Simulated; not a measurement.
# Ce2Ni2, r2SCAN0: a self-consistent calculation at fixed positions

Program: an electronic-structure code (development build), plane waves with its own PAW datasets. The cell is a known structure type with other elements put in, at an estimated volume. It was generated, and needn't be a real material.

## Input

Lengths are in Å, energies in eV and positions fractional. Keys for the starting density, mixing and convergence are left out.

```yaml
crystal:
  lattice:
    - [4.055873, 0.0, 0.0]
    - [-2.027936, 3.51249, 0.0]
    - [0.0, 0.0, 5.378711]
  atoms:
    - { symbol: Ce, position: [0.3333, 0.6667, 0.25] }
    - { symbol: Ce, position: [0.6666, 0.3333, 0.75] }
    - { symbol: Ni, position: [0.0, 0.0, 0.0] }
    - { symbol: Ni, position: [0.0, 0.0, 0.5] }
kpoints:
  mp_grid: { grid: [3, 3, 2], shift: [0, 0, 0] }
magnetization:
  spin_polarized: false
scf:
  occupations: { method: fermi_dirac }
hamiltonian:
  pseudopotentials: { kind: paw }
  xc: r2scan0
basis:
  ecutwfc: 500
```

## Result

The hybrid ran on the mesh above. Its free energy and density were then corrected to a 5×5×4 mesh, by adding the change that an r2SCAN run showed between the two meshes.

- Free energy: -24860.4969 eV per cell, -6215.1242 eV per atom (its zero depends on the PAW datasets)
- Valence electrons: 60
- Spin: not polarised

Electrons near each atom are the smooth valence density's integral over a sphere (radii in Å: Ce 1.40, Ni 1.38). The spheres may overlap, only waves up to 11 Å⁻¹ are summed, and the values aren't ionic charges.

| Atom | Electrons |
|---|---|
| Ce 1 | 9.44 |
| Ce 2 | 9.45 |
| Ni 3 | 18.05 |
| Ni 4 | 18.05 |

Long-wave Fourier components of the smooth valence density, as the integral over the cell of the density times exp(-iG·r), in electrons:

| h k l | d, Å | Re | Im |
|---|---|---|---|
| 0 1 0 | 3.513 | 23.7 | -0.02 |
| 1 0 0 | 3.513 | 23.7 | 0.03 |
| 1 -1 0 | 3.513 | 23.8 | -0.02 |
| 0 1 1 | 2.941 | 7.40 | 0.00 |
| 0 1 -1 | 2.941 | -7.40 | 0.00 |
| 1 0 1 | 2.941 | -7.41 | -0.01 |
| 1 0 -1 | 2.941 | 7.41 | 0.01 |
| 1 -1 1 | 2.941 | 7.41 | 0.01 |
| 1 -1 -1 | 2.941 | -7.41 | -0.01 |
| 0 0 2 | 2.689 | 18.7 | 0.00 |
| 0 1 2 | 2.135 | 23.9 | 0.03 |
| 0 1 -2 | 2.135 | 23.9 | 0.03 |
| 1 0 2 | 2.135 | 23.9 | -0.02 |
| 1 0 -2 | 2.135 | 23.9 | -0.02 |

This state isn't known to be the ground state. Spin polarisation was switched off, and a magnetic state may lie much lower.
